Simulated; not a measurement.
# V2N6Ca5, BLYP +U: a self-consistent calculation at fixed positions

Program: an electronic-structure code (development build), plane waves with its own PAW datasets. The cell is a crystal's, with a point defect. It was generated, and needn't be a real material.

## Input

Lengths are in Å, energies in eV and positions fractional. Keys for the starting density, mixing and convergence are left out.

```yaml
crystal:
  lattice:
    - [4.46012, 5.351597, 0.018353]
    - [4.237877, -5.168665, -0.038231]
    - [0.011781, -0.027605, -5.202144]
  atoms:
    - { symbol: V, position: [0.304682, 0.694403, 0.749758], spin: 2.0 }
    - { symbol: V, position: [0.690495, 0.302808, 0.242633], spin: 2.0 }
    - { symbol: "N", position: [0.134536, 0.875464, 0.744737], spin: 0.0 }
    - { symbol: "N", position: [0.869275, 0.132055, 0.249445], spin: 0.0 }
    - { symbol: "N", position: [0.169371, 0.430355, 0.752651], spin: 0.0 }
    - { symbol: "N", position: [0.823226, 0.568806, 0.257444], spin: 0.0 }
    - { symbol: "N", position: [0.431616, 0.180845, 0.24337], spin: 0.0 }
    - { symbol: "N", position: [0.566618, 0.815784, 0.744296], spin: 0.0 }
    - { symbol: Ca, position: [0.111352, 0.901089, 0.257106], spin: 0.0 }
    - { symbol: Ca, position: [0.887835, 0.109716, 0.749855], spin: 0.0 }
    - { symbol: Ca, position: [0.597179, 0.825167, 0.254566], spin: 0.0 }
    - { symbol: Ca, position: [0.402578, 0.171849, 0.755267], spin: 0.0 }
    - { symbol: Ca, position: [0.826002, 0.590246, 0.754423], spin: 0.0 }
kpoints:
  mp_grid: { grid: [3, 3, 4], shift: [0.5, 0.5, 0.0] }
magnetization:
  spin_polarized: true
scf:
  occupations: { method: fermi_dirac }
  lower_state_search: "off"
hamiltonian:
  pseudopotentials: { kind: paw }
  xc: blyp
  hubbard: { projectors: atomic, sites: [{ species: V, l: d, u_eff: 2.62 }] }
basis:
  ecutwfc: 420
```

## Result

- Free energy: -17269.7540 eV per cell, -1328.4426 eV per atom (its zero depends on the PAW datasets)
- Energy extrapolated to zero smearing: -17269.7121 eV per cell
- Valence electrons: 106
- k-points at the start of the run: 19
- Spin: collinear
- Total spin moment of the cell: about 1.7 μB

Electrons near each atom are the smooth valence density's integral over a sphere (radii in Å: V 1.40, N 1.02, Ca 1.40). The spheres may overlap, only waves up to 11 Å⁻¹ are summed, and the values aren't ionic charges. The spin moments are the program's own, from other spheres that don't overlap.

| Atom | Electrons | Spin moment, μB |
|---|---|---|
| V 1 | 13.13 | 0.70 |
| V 2 | 13.19 | 0.53 |
| N 3 | 4.86 | -0.06 |
| N 4 | 4.80 | -0.08 |
| N 5 | 4.70 | -0.15 |
| N 6 | 4.77 | -0.08 |
| N 7 | 4.76 | -0.08 |
| N 8 | 4.81 | -0.06 |
| Ca 9 | 8.46 | 0.01 |
| Ca 10 | 8.48 | 0.01 |
| Ca 11 | 8.51 | 0.01 |
| Ca 12 | 8.49 | 0.01 |
| Ca 13 | 8.48 | 0.01 |

Long-wave Fourier components of the smooth valence density, as its integral over the cell times exp(-iG·r), in electrons:

| h k l | d, Å | Re | Im |
|---|---|---|---|
| 1 0 0 | 6.842 | -2.94 | 7.42 |
| 0 1 0 | 6.564 | 8.26 | 3.89 |
| 1 -1 0 | 5.256 | -11.6 | -7.71 |
| 0 0 1 | 5.202 | 0.13 | 7.73 |
| 1 1 0 | 4.346 | 10.5 | -4.24 |
| 1 0 -1 | 4.147 | -22.4 | -3.23 |
| 1 0 1 | 4.135 | 21.4 | 3.84 |
| 0 1 1 | 4.098 | -12.6 | -7.49 |
| 0 1 -1 | 4.056 | 11.6 | 4.55 |
| 1 -1 -1 | 3.718 | 13.1 | -0.36 |
| 1 -1 1 | 3.678 | -13.8 | -0.66 |
| 2 0 0 | 3.421 | -10.8 | 4.39 |
| 1 1 1 | 3.343 | -2.19 | -4.79 |
| 1 1 -1 | 3.327 | 2.00 | 5.73 |

This state isn't known to be the ground state.
